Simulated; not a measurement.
# Ni2S2Tl, PBE: a self-consistent calculation at fixed positions

Program: an electronic-structure code (development build), plane waves with its own PAW datasets. The cell matches entry 1538745 of the Crystallography Open Database, at 1.027 times its volume per atom.

## Input

Lengths are in Å, energies in eV and positions fractional. Keys for the starting density, mixing and convergence are left out.

```yaml
crystal:
  lattice:
    - [0.0, 3.826185, 0.0]
    - [3.826185, 0.0, 0.0]
    - [1.913093, 1.913093, -6.442562]
  atoms:
    - { symbol: Ni, position: [0.75, 0.25, 0.5] }
    - { symbol: Ni, position: [0.25, 0.75, 0.5] }
    - { symbol: S, position: [0.36, 0.36, 0.28] }
    - { symbol: S, position: [0.64, 0.64, 0.72] }
    - { symbol: Tl, position: [0.0, 0.0, 0.0] }
kpoints:
  mp_grid: { grid: [5, 5, 3], shift: [0.5, 0.5, 0.5] }
magnetization:
  spin_polarized: false
scf:
  occupations: { method: fermi_dirac }
  lower_state_search: "off"
hamiltonian:
  pseudopotentials: { kind: paw }
  xc: pbe
basis:
  ecutwfc: 420
```

## Result

- Free energy: -24928.9885 eV per cell, -4985.7977 eV per atom (its zero depends on the PAW datasets)
- Energy extrapolated to zero smearing: -24928.8677 eV per cell
- Valence electrons: 61
- k-points at the start of the run: 24
- Spin: not polarised

Electrons near each atom are the smooth valence density's integral over a sphere (radii in Å: Ni 1.38, S 1.32, Tl 1.40). The spheres may overlap, only waves up to 11 Å⁻¹ are summed, and the values aren't ionic charges.

| Atom | Electrons |
|---|---|
| Ni 1 | 17.63 |
| Ni 2 | 17.63 |
| S 3 | 5.33 |
| S 4 | 5.33 |
| Tl 5 | 11.20 |

Long-wave Fourier components of the smooth valence density, as its integral over the cell times exp(-iG·r), in electrons:

| h k l | d, Å | Re | Im |
|---|---|---|---|
| 0 0 1 | 6.443 | -24.4 | 0.00 |
| 0 1 0 | 3.668 | 3.90 | 0.00 |
| 0 1 1 | 3.668 | 3.90 | 0.00 |
| 1 0 0 | 3.668 | 3.90 | 0.00 |
| 1 0 1 | 3.668 | 3.90 | 0.00 |
| 0 0 2 | 3.221 | 30.1 | 0.00 |
| 0 1 2 | 2.857 | 10.7 | 0.00 |
| 0 1 -1 | 2.857 | 10.7 | 0.00 |
| 1 0 2 | 2.857 | 10.7 | 0.00 |
| 1 0 -1 | 2.857 | 10.7 | 0.00 |
| 1 -1 0 | 2.705 | -15.4 | 0.00 |
| 1 1 1 | 2.705 | -15.4 | 0.00 |
| 1 1 2 | 2.494 | 29.5 | 0.00 |
| 1 -1 1 | 2.494 | 29.5 | 0.00 |

This state isn't known to be the ground state.
